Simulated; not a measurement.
# RuSr2H6, PBE: a self-consistent calculation at fixed positions

Program: an electronic-structure code (development build), plane waves with its own PAW datasets. The cell matches entry 1541263 of the Crystallography Open Database, at 1.049 times its volume per atom.

## Input

Lengths are in Å, energies in eV and positions fractional. Keys for the starting density, mixing and convergence are left out.

```yaml
crystal:
  lattice:
    - [0.0, 3.860813, 3.860813]
    - [3.860813, 0.0, 3.860813]
    - [3.860813, 3.860813, 0.0]
  atoms:
    - { symbol: Ru, position: [0.0, 0.0, 0.0] }
    - { symbol: Sr, position: [0.25, 0.25, 0.25] }
    - { symbol: Sr, position: [0.75, 0.75, 0.75] }
    - { symbol: H, position: [0.777, 0.223, 0.223] }
    - { symbol: H, position: [0.223, 0.777, 0.223] }
    - { symbol: H, position: [0.223, 0.777, 0.777] }
    - { symbol: H, position: [0.777, 0.223, 0.777] }
    - { symbol: H, position: [0.223, 0.223, 0.777] }
    - { symbol: H, position: [0.777, 0.777, 0.223] }
kpoints:
  mp_grid: { grid: [4, 4, 4], shift: [0.0, 0.0, 0.0] }
magnetization:
  spin_polarized: false
scf:
  occupations: { method: gaussian, width: 0.0254 }
  lower_state_search: "off"
hamiltonian:
  pseudopotentials: { kind: paw }
  xc: pbe
basis:
  ecutwfc: 420
```

## Result

- Free energy: -13067.6271 eV per cell, -1451.9586 eV per atom (its zero depends on the PAW datasets)
- Energy extrapolated to zero smearing: -13067.6271 eV per cell
- Valence electrons: 42
- k-points at the start of the run: 8
- Spin: not polarised

Electrons near each atom are the smooth valence density's integral over a sphere (radii in Å: Ru 1.40, Sr 1.40, H 0.66). The spheres may overlap, only waves up to 11 Å⁻¹ are summed, and the values aren't ionic charges.

| Atom | Electrons |
|---|---|
| Ru 1 | 15.61 |
| Sr 2 | 8.01 |
| Sr 3 | 8.01 |
| H 4 | 0.68 |
| H 5 | 0.68 |
| H 6 | 0.68 |
| H 7 | 0.68 |
| H 8 | 0.68 |
| H 9 | 0.68 |

Long-wave Fourier components of the smooth valence density, as its integral over the cell times exp(-iG·r), in electrons:

| h k l | d, Å | Re | Im |
|---|---|---|---|
| 0 1 0 | 4.458 | 13.6 | 0.00 |
| 1 0 0 | 4.458 | 13.6 | 0.00 |
| 1 1 1 | 4.458 | 13.6 | 0.00 |
| 0 0 1 | 4.458 | 13.6 | 0.00 |
| 1 1 0 | 3.861 | 1.57 | 0.00 |
| 0 1 1 | 3.861 | 1.57 | 0.00 |
| 1 0 1 | 3.861 | 1.57 | 0.00 |
| 0 1 -1 | 2.730 | 15.8 | 0.00 |
| 1 0 -1 | 2.730 | 15.8 | 0.00 |
| 1 2 1 | 2.730 | 15.8 | 0.00 |
| 1 -1 0 | 2.730 | 15.8 | 0.00 |
| 2 1 1 | 2.730 | 15.8 | 0.00 |
| 1 1 2 | 2.730 | 15.8 | 0.00 |
| 0 2 1 | 2.328 | 6.90 | 0.00 |

This state isn't known to be the ground state.
